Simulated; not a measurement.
# Ta4Te4Se4Ga, PBE: a self-consistent calculation at fixed positions

Program: an electronic-structure code (development build), plane waves with its own PAW datasets. The cell is strained, with displaced atoms. It was generated, and needn't be a real material.

## Input

Lengths are in Å, energies in eV and positions fractional. Keys for the starting density, mixing and convergence are left out.

```yaml
crystal:
  lattice:
    - [0.107119, 5.564684, 5.464977]
    - [5.647238, 0.215137, 5.35696]
    - [5.611466, 5.420894, 0.250909]
  atoms:
    - { symbol: Ta, position: [0.615375, 0.580138, 0.614175] }
    - { symbol: Ta, position: [0.173894, 0.602598, 0.613777] }
    - { symbol: Ta, position: [0.599252, 0.595915, 0.229548] }
    - { symbol: Ta, position: [0.582634, 0.17024, 0.616368] }
    - { symbol: Te, position: [0.884987, 0.837796, 0.863131] }
    - { symbol: Te, position: [0.426768, 0.867774, 0.841176] }
    - { symbol: Te, position: [0.855051, 0.839045, 0.430263] }
    - { symbol: Te, position: [0.858429, 0.406086, 0.868698] }
    - { symbol: Se, position: [0.360078, 0.375984, 0.367027] }
    - { symbol: Se, position: [0.906471, 0.380368, 0.359409] }
    - { symbol: Se, position: [0.337279, 0.389856, 0.917941] }
    - { symbol: Se, position: [0.395385, 0.883952, 0.360455] }
    - { symbol: Ga, position: [0.993229, 0.9983, 0.022879] }
kpoints:
  mp_grid: { grid: [3, 3, 3], shift: [0.0, 0.5, 0.0] }
magnetization:
  spin_polarized: false
scf:
  occupations: { method: fermi_dirac }
  lower_state_search: "off"
hamiltonian:
  pseudopotentials: { kind: paw }
  xc: pbe
basis:
  ecutwfc: 420
```

## Result

- Free energy: -93312.7668 eV per cell, -7177.9051 eV per atom (its zero depends on the PAW datasets)
- Energy extrapolated to zero smearing: -93312.6536 eV per cell
- Valence electrons: 193
- k-points at the start of the run: 14
- Spin: not polarised

Electrons near each atom are the smooth valence density's integral over a sphere (radii in Å: Ta 1.40, Te 1.40, Se 1.40, Ga 1.40). The spheres may overlap, only waves up to 11 Å⁻¹ are summed, and the values aren't ionic charges.

| Atom | Electrons |
|---|---|
| Ta 1 | 11.30 |
| Ta 2 | 11.25 |
| Ta 3 | 11.35 |
| Ta 4 | 11.21 |
| Te 5 | 14.26 |
| Te 6 | 14.35 |
| Te 7 | 14.38 |
| Te 8 | 14.33 |
| Se 9 | 15.14 |
| Se 10 | 15.13 |
| Se 11 | 15.10 |
| Se 12 | 15.22 |
| Ga 13 | 12.12 |

Long-wave Fourier components of the smooth valence density, as its integral over the cell times exp(-iG·r), in electrons:

| h k l | d, Å | Re | Im |
|---|---|---|---|
| 1 1 1 | 6.473 | -8.99 | -8.93 |
| 1 0 0 | 6.308 | -10.7 | 10.2 |
| 0 1 0 | 6.129 | -18.9 | 14.8 |
| 0 0 1 | 6.074 | -13.6 | 9.46 |
| 0 1 1 | 5.574 | 7.00 | -1.90 |
| 1 0 1 | 5.376 | 13.3 | -1.79 |
| 1 1 0 | 5.275 | -0.56 | 1.60 |
| 2 1 1 | 3.898 | 12.8 | 4.42 |
| 1 1 2 | 3.892 | 16.8 | 5.06 |
| 1 2 1 | 3.882 | 13.3 | -9.56 |
| 1 -1 0 | 3.847 | 12.2 | 2.10 |
| 1 0 -1 | 3.783 | 17.3 | -4.22 |
| 0 1 -1 | 3.645 | 14.7 | -5.63 |
| 1 2 2 | 3.391 | 19.5 | -11.8 |

This state isn't known to be the ground state.
